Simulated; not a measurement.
# HoRhTb5, PBE: a self-consistent calculation at fixed positions

Program: an electronic-structure code (development build), plane waves with its own PAW datasets. The cell is a known structure type with other elements put in, at an estimated volume. It was generated, and needn't be a real material.

## Input

Lengths are in Å, energies in eV and positions fractional. Keys for the starting density, mixing and convergence are left out.

```yaml
crystal:
  lattice:
    - [4.67082004, 0.0, 0.0]
    - [0.0, 4.67082004, 0.0]
    - [0.0, 0.0, 7.55149846]
  atoms:
    - { symbol: Ho, position: [0.0, 0.0, 0.0], spin: 4.0 }
    - { symbol: Rh, position: [0.0, 0.0, 0.5], spin: 1.0 }
    - { symbol: Tb, position: [0.5, 0.5, 0.0], spin: 6.0 }
    - { symbol: Tb, position: [0.0, 0.5, 0.3019], spin: 6.0 }
    - { symbol: Tb, position: [0.5, 0.0, 0.3019], spin: 6.0 }
    - { symbol: Tb, position: [0.0, 0.5, 0.6981], spin: 6.0 }
    - { symbol: Tb, position: [0.5, 0.0, 0.6981], spin: 6.0 }
kpoints:
  mp_grid: { grid: [4, 4, 3], shift: [0.5, 0.5, 0.0] }
magnetization:
  spin_polarized: true
scf:
  occupations: { method: fermi_dirac }
hamiltonian:
  pseudopotentials: { kind: paw }
  xc: pbe
basis:
  ecutwfc: 420
```

## Result

- Free energy: -67440.6686 eV per cell, -9634.3812 eV per atom (its zero depends on the PAW datasets)
- Energy extrapolated to zero smearing: -67440.2047 eV per cell
- Valence electrons: 133
- k-points at the start of the run: 24 (the crystal's symmetry wasn't imposed)
- Spin: collinear
- Total spin moment of the cell: about 33.5 μB

Electrons near each atom are the smooth valence density's integral over a sphere (radii in Å: Ho 1.40, Rh 1.40, Tb 1.40). The spheres may overlap, only waves up to 11 Å⁻¹ are summed, and the values aren't ionic charges. The spin moments are the program's own, from other spheres that don't overlap.

| Atom | Electrons | Spin moment, μB |
|---|---|---|
| Ho 1 | 19.11 | 3.58 |
| Rh 2 | 16.61 | 0.03 |
| Tb 3 | 17.01 | 6.03 |
| Tb 4 | 17.02 | 5.85 |
| Tb 5 | 17.02 | 5.85 |
| Tb 6 | 17.02 | 5.85 |
| Tb 7 | 17.02 | 5.85 |

Long-wave Fourier components of the smooth valence density, as its integral over the cell times exp(-iG·r), in electrons:

| h k l | d, Å | Re | Im |
|---|---|---|---|
| 0 0 1 | 7.551 | -1.28 | 0.00 |
| 0 1 0 | 4.671 | 16.0 | 0.00 |
| 1 0 0 | 4.671 | 16.0 | 0.00 |
| 0 1 1 | 3.972 | -11.0 | 0.00 |
| 0 1 -1 | 3.972 | -11.0 | 0.00 |
| 1 0 1 | 3.972 | -11.0 | 0.00 |
| 1 0 -1 | 3.972 | -11.0 | 0.00 |
| 0 0 2 | 3.776 | -1.17 | 0.00 |
| 1 1 0 | 3.303 | -11.1 | 0.00 |
| 1 -1 0 | 3.303 | -11.1 | 0.00 |
| 1 1 1 | 3.026 | 29.1 | 0.00 |
| 1 1 -1 | 3.026 | 29.1 | 0.00 |
| 1 -1 1 | 3.026 | 29.1 | 0.00 |
| 1 -1 -1 | 3.026 | 29.1 | 0.00 |

This state isn't known to be the ground state. An open f shell has many self-consistent states, and a run often ends in a higher one.
